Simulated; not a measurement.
# PdF6Ag, r2SCAN: a self-consistent calculation at fixed positions

Program: an electronic-structure code (development build), plane waves with its own PAW datasets. The cell is a known structure type with other elements put in, at an estimated volume. It was generated, and needn't be a real material. It carries a charge of -1 e.

## Input

Lengths are in Å, energies in eV and positions fractional. Keys for the starting density, mixing and convergence are left out.

```yaml
crystal:
  lattice:
    - [2.511523, 4.350079, 0.0]
    - [-2.511523, 4.350079, 0.0]
    - [0.0, -2.900053, 4.64649]
  atoms:
    - { symbol: Pd, position: [0.0, 0.0, 0.0] }
    - { symbol: F, position: [0.234, 0.644, 0.745] }
    - { symbol: F, position: [0.867, 0.234, 0.745] }
    - { symbol: F, position: [0.644, 0.867, 0.745] }
    - { symbol: F, position: [0.766, 0.356, 0.255] }
    - { symbol: F, position: [0.133, 0.766, 0.255] }
    - { symbol: F, position: [0.356, 0.133, 0.255] }
    - { symbol: Ag, position: [0.5, 0.5, 0.5] }
kpoints:
  mp_grid: { grid: [4, 4, 4], shift: [0.0, 0.0, 0.5] }
magnetization:
  spin_polarized: false
scf:
  occupations: { method: fermi_dirac, width: 0.0688 }
  lower_state_search: "off"
hamiltonian:
  pseudopotentials: { kind: paw }
  xc: r2scan
total_charge: -1
basis:
  ecutwfc: 500
```

## Result

- Free energy: -19434.6106 eV per cell, -2429.3263 eV per atom (its zero depends on the PAW datasets)
- Energy extrapolated to zero smearing: -19434.6098 eV per cell
- Valence electrons: 80
- k-points at the start of the run: 12
- Spin: not polarised

Electrons near each atom are the smooth valence density's integral over a sphere (radii in Å: Pd 1.40, F 0.96, Ag 1.40). The spheres may overlap, only waves up to 11 Å⁻¹ are summed, and the values aren't ionic charges.

| Atom | Electrons |
|---|---|
| Pd 1 | 18.37 |
| F 2 | 6.83 |
| F 3 | 6.83 |
| F 4 | 6.83 |
| F 5 | 6.83 |
| F 6 | 6.83 |
| F 7 | 6.83 |
| Ag 8 | 18.95 |

Long-wave Fourier components of the smooth valence density, as the integral over the cell of the density times exp(-iG·r), in electrons:

| h k l | d, Å | Re | Im |
|---|---|---|---|
| 0 0 1 | 4.646 | -2.35 | 0.00 |
| 0 1 0 | 4.153 | 0.75 | 0.00 |
| 1 0 0 | 4.153 | 0.75 | 0.00 |
| 1 1 -1 | 4.153 | 0.75 | 0.00 |
| 0 1 -1 | 3.690 | 33.5 | 0.00 |
| 1 0 -1 | 3.690 | 33.5 | 0.00 |
| 1 1 0 | 3.690 | 33.5 | 0.00 |
| 0 1 1 | 2.720 | 16.7 | 0.00 |
| 1 0 1 | 2.720 | 16.7 | 0.00 |
| 1 1 -2 | 2.720 | 16.7 | 0.00 |
| 1 2 -1 | 2.511 | 7.52 | 0.00 |
| 1 -1 0 | 2.511 | 7.52 | 0.00 |
| 2 1 -1 | 2.511 | 7.52 | 0.00 |
| 0 1 -2 | 2.347 | -2.82 | 0.00 |

This state isn't known to be the ground state.
